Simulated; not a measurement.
# InAg2Tm, PBE +U: a self-consistent calculation at fixed positions

Program: an electronic-structure code (development build), plane waves with its own PAW datasets. The cell is strained, with displaced atoms. It was generated, and needn't be a real material.

## Input

Lengths are in Å, energies in eV and positions fractional. Keys for the starting density, mixing and convergence are left out.

```yaml
crystal:
  lattice:
    - [0.016551, 3.33197, 3.410214]
    - [3.398432, 0.042527, 3.384237]
    - [3.453486, 3.361047, -0.012527]
  atoms:
    - { symbol: In, position: [0.072417, 0.983309, 0.970252] }
    - { symbol: Ag, position: [0.219132, 0.259818, 0.282272] }
    - { symbol: Ag, position: [0.709785, 0.77218, 0.744759] }
    - { symbol: Tm, position: [0.497792, 0.557914, 0.418443], spin: 1.4 }
  symmetry: { detect: false, time_reversal: true }
kpoints:
  mp_grid: { grid: [5, 5, 5], shift: [0.0, 0.0, 0.5] }
magnetization:
  spin_polarized: true
scf:
  occupations: { method: gaussian, width: 0.0329 }
hamiltonian:
  pseudopotentials: { kind: paw }
  xc: pbe
  hubbard:
    projectors: all-electron-ortho-atomic
    sites: [{ species: Tm, l: f, u_eff: 5.66 }]
basis:
  ecutwfc: 420
```

## Result

- Free energy: -33689.7248 eV per cell, -8422.4312 eV per atom (its zero depends on the PAW datasets)
- Energy extrapolated to zero smearing: -33689.7242 eV per cell
- Valence electrons: 74
- k-points at the start of the run: 63
- Spin: collinear
- Total spin moment of the cell: about 1.0 μB

Electrons near each atom are the smooth valence density's integral over a sphere (radii in Å: In 1.40, Ag 1.40, Tm 1.40). The spheres may overlap, only waves up to 11 Å⁻¹ are summed, and the values aren't ionic charges. The spin moments are the program's own, from other spheres that don't overlap.

| Atom | Electrons | Spin moment, μB |
|---|---|---|
| In 1 | 11.67 | 0.00 |
| Ag 2 | 18.22 | 0.00 |
| Ag 3 | 18.28 | 0.00 |
| Tm 4 | 21.19 | 1.03 |

Eigenvalues of the Hubbard occupation matrices (spin up; spin down):

- Tm 4 4f: 0.99 0.99 0.99 0.99 0.99 0.99 1.00; 0.00 0.98 0.99 0.99 0.99 0.99 0.99

Long-wave Fourier components of the smooth valence density, as its integral over the cell times exp(-iG·r), in electrons:

| h k l | d, Å | Re | Im |
|---|---|---|---|
| 0 0 1 | 3.941 | -10.1 | -6.89 |
| 1 1 1 | 3.923 | -5.52 | -4.31 |
| 1 0 0 | 3.896 | -10.6 | -4.49 |
| 0 1 0 | 3.857 | -6.54 | 7.24 |
| 0 1 1 | 3.417 | -2.07 | 10.0 |
| 1 1 0 | 3.403 | -3.41 | -12.1 |
| 1 0 1 | 3.325 | -4.10 | 2.54 |
| 1 0 -1 | 2.425 | 36.8 | -3.87 |
| 1 1 2 | 2.409 | 36.9 | 7.75 |
| 1 2 1 | 2.398 | 40.0 | -4.38 |
| 2 1 1 | 2.383 | 37.9 | 4.24 |
| 0 1 -1 | 2.373 | 34.8 | -11.2 |
| 1 -1 0 | 2.358 | 36.7 | 8.35 |
| 0 1 2 | 2.072 | -1.93 | -6.08 |

This state isn't known to be the ground state. An open f shell has many self-consistent states, and a run often ends in a higher one.
